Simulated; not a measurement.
# Pb2Pd2O4, PBE: a self-consistent calculation at fixed positions

Program: an electronic-structure code (development build), plane waves with its own PAW datasets. The cell matches entry 2002191 of the Crystallography Open Database, at 1.028 times its volume per atom.

## Input

Lengths are in Å, energies in eV and positions fractional. Keys for the starting density, mixing and convergence are left out.

```yaml
crystal:
  lattice:
    - [0.0, 0.0, 4.702344]
    - [4.77298, -2.75632, 2.351172]
    - [4.77298, 2.75632, -2.351172]
  atoms:
    - { symbol: Pb, position: [0.0247, 0.75, 0.25] }
    - { symbol: Pb, position: [0.9753, 0.25, 0.75] }
    - { symbol: Pd, position: [0.5, 0.0, 0.5] }
    - { symbol: Pd, position: [0.5, 0.5, 0.0] }
    - { symbol: O, position: [0.0, 0.354, 0.354] }
    - { symbol: O, position: [0.5, 0.146, 0.146] }
    - { symbol: O, position: [0.0, 0.646, 0.646] }
    - { symbol: O, position: [0.5, 0.854, 0.854] }
kpoints:
  mp_grid: { grid: [5, 4, 4], shift: [0.0, 0.0, 0.0] }
magnetization:
  spin_polarized: false
scf:
  occupations: { method: fermi_dirac }
  lower_state_search: "off"
hamiltonian:
  pseudopotentials: { kind: paw }
  xc: pbe
basis:
  ecutwfc: 420
```

## Result

- Free energy: -40024.6972 eV per cell, -5003.0872 eV per atom (its zero depends on the PAW datasets)
- Energy extrapolated to zero smearing: -40024.6876 eV per cell
- Valence electrons: 88
- k-points at the start of the run: 27
- Spin: not polarised

Electrons near each atom are the smooth valence density's integral over a sphere (radii in Å: Pb 1.40, Pd 1.40, O 0.95). The spheres may overlap, only waves up to 11 Å⁻¹ are summed, and the values aren't ionic charges.

| Atom | Electrons |
|---|---|
| Pb 1 | 11.97 |
| Pb 2 | 11.97 |
| Pd 3 | 17.42 |
| Pd 4 | 17.42 |
| O 5 | 5.62 |
| O 6 | 5.62 |
| O 7 | 5.62 |
| O 8 | 5.62 |

Long-wave Fourier components of the smooth valence density, as the integral over the cell of the density times exp(-iG·r), in electrons:

| h k l | d, Å | Re | Im |
|---|---|---|---|
| 0 1 1 | 4.773 | -14.4 | 0.00 |
| 1 0 -1 | 4.218 | -9.43 | 0.00 |
| 1 1 0 | 4.218 | -9.43 | 0.00 |
| 1 0 0 | 3.578 | -8.80 | 0.00 |
| 1 1 -1 | 3.578 | 8.80 | 0.00 |
| 1 0 -2 | 2.863 | -36.3 | 0.00 |
| 1 1 1 | 2.863 | 36.3 | 0.00 |
| 1 2 0 | 2.863 | -36.3 | 0.00 |
| 1 -1 -1 | 2.863 | 36.3 | 0.00 |
| 0 1 -1 | 2.756 | -18.6 | 0.00 |
| 1 2 1 | 2.635 | 16.8 | 0.00 |
| 1 -1 -2 | 2.635 | 16.8 | 0.00 |
| 0 0 2 | 2.387 | 3.56 | 0.00 |
| 0 2 0 | 2.387 | 3.56 | 0.00 |

This state isn't known to be the ground state.
